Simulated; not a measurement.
# Au, HSE06: a self-consistent calculation at fixed positions

Program: an electronic-structure code (development build), plane waves with its own PAW datasets. The system is an isolated atom, molecule or cluster in a periodic box.

## Input

Lengths are in Å, energies in eV and positions fractional. Keys for the starting density, mixing and convergence are left out.

```yaml
crystal:
  lattice:
    - [8.120654, 0.0, 0.0]
    - [0.0, 7.996017, 0.0]
    - [0.0, 0.0, 8.167998]
  atoms:
    - { symbol: Au, position: [0.5, 0.5, 0.5], spin: 1.0 }
kpoints:
  mp_grid: { grid: [1, 1, 1], shift: [0, 0, 0] }
magnetization:
  spin_polarized: true
scf:
  occupations: { method: gaussian, width: 0.1565 }
hamiltonian:
  pseudopotentials: { kind: paw }
  xc: hse06
basis:
  ecutwfc: 420
```

## Result

- Free energy: -13149.3551 eV per cell, -13149.3551 eV per atom (its zero depends on the PAW datasets)
- Energy extrapolated to zero smearing: -13149.3551 eV per cell
- Valence electrons: 19
- k-points at the start of the run: 1
- Spin: collinear
- Total spin moment of the cell: about 1.0 μB

Electrons near each atom are the smooth valence density's integral over a sphere (radii in Å: Au 1.40). The spheres may overlap, only waves up to 11 Å⁻¹ are summed, and the values aren't ionic charges. The spin moments are the program's own, from other spheres that don't overlap.

| Atom | Electrons | Spin moment, μB |
|---|---|---|
| Au 1 | 17.58 | 0.99 |

Long-wave Fourier components of the smooth valence density, as its integral over the cell times exp(-iG·r), in electrons:

| h k l | d, Å | Re | Im |
|---|---|---|---|
| 0 0 1 | 8.168 | -17.7 | 0.00 |
| 1 0 0 | 8.121 | -17.7 | 0.00 |
| 0 1 0 | 7.996 | -17.6 | 0.00 |
| 1 0 1 | 5.759 | 16.5 | 0.00 |
| 1 0 -1 | 5.759 | 16.5 | 0.00 |
| 0 1 1 | 5.714 | 16.5 | 0.00 |
| 0 1 -1 | 5.714 | 16.5 | 0.00 |
| 1 1 0 | 5.698 | 16.5 | 0.00 |
| 1 -1 0 | 5.698 | 16.5 | 0.00 |
| 1 1 1 | 4.673 | -15.4 | 0.00 |
| 1 1 -1 | 4.673 | -15.4 | 0.00 |
| 1 -1 1 | 4.673 | -15.4 | 0.00 |
| 1 -1 -1 | 4.673 | -15.4 | 0.00 |
| 0 0 2 | 4.084 | 14.5 | 0.00 |

This state isn't known to be the ground state.
